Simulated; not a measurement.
# Ni4Se4, PBE: a self-consistent calculation at fixed positions

Program: an electronic-structure code (development build), plane waves with its own PAW datasets. The cell is disordered. It was generated, and needn't be a real material.

## Input

Lengths are in Å, energies in eV and positions fractional. Keys for the starting density, mixing and convergence are left out.

```yaml
crystal:
  lattice:
    - [5.33117, -0.567479, -0.372862]
    - [0.1585, 5.109305, -0.105677]
    - [-0.089687, 1.119756, 5.123533]
  atoms:
    - { symbol: Ni, position: [0.846869, 0.530586, 0.118704] }
    - { symbol: Ni, position: [0.794822, 0.15443, 0.540108] }
    - { symbol: Ni, position: [0.339274, 0.330206, 0.44984] }
    - { symbol: Ni, position: [0.453476, 0.769822, 0.152714] }
    - { symbol: Se, position: [0.063895, 0.964986, 0.251832] }
    - { symbol: Se, position: [0.793938, 0.644653, 0.574034] }
    - { symbol: Se, position: [0.393195, 0.841787, 0.653582] }
    - { symbol: Se, position: [0.169764, 0.401501, 0.861997] }
kpoints:
  mp_grid: { grid: [4, 4, 4], shift: [0.0, 0.0, 0.0] }
magnetization:
  spin_polarized: false
scf:
  occupations: { method: fermi_dirac }
  lower_state_search: "off"
hamiltonian:
  pseudopotentials: { kind: paw }
  xc: pbe
basis:
  ecutwfc: 420
```

## Result

- Free energy: -45231.1454 eV per cell, -5653.8932 eV per atom (its zero depends on the PAW datasets)
- Energy extrapolated to zero smearing: -45231.0090 eV per cell
- Valence electrons: 136
- k-points at the start of the run: 36
- Spin: not polarised

Electrons near each atom are the smooth valence density's integral over a sphere (radii in Å: Ni 1.38, Se 1.40). The spheres may overlap, only waves up to 11 Å⁻¹ are summed, and the values aren't ionic charges.

| Atom | Electrons |
|---|---|
| Ni 1 | 17.36 |
| Ni 2 | 17.42 |
| Ni 3 | 17.42 |
| Ni 4 | 17.39 |
| Se 5 | 15.07 |
| Se 6 | 15.12 |
| Se 7 | 15.09 |
| Se 8 | 15.01 |

Long-wave Fourier components of the smooth valence density, as its integral over the cell times exp(-iG·r), in electrons:

| h k l | d, Å | Re | Im |
|---|---|---|---|
| 1 0 0 | 5.335 | 1.92 | -2.32 |
| 0 0 1 | 5.124 | -21.1 | -11.1 |
| 0 1 0 | 5.010 | -11.2 | 8.84 |
| 0 1 1 | 3.971 | -6.43 | 11.1 |
| 1 0 -1 | 3.885 | 6.15 | -4.71 |
| 1 -1 0 | 3.755 | 0.33 | 9.69 |
| 1 1 0 | 3.558 | -10.2 | -20.5 |
| 1 0 1 | 3.531 | 9.18 | -11.7 |
| 1 -1 -1 | 3.380 | 4.11 | 14.2 |
| 0 1 -1 | 3.289 | -22.0 | 19.5 |
| 1 1 1 | 3.021 | -19.9 | -29.1 |
| 1 1 -1 | 2.832 | -0.51 | -5.63 |
| 1 -1 1 | 2.768 | -24.2 | -9.64 |
| 2 0 0 | 2.668 | -14.7 | 36.8 |

This state isn't known to be the ground state.
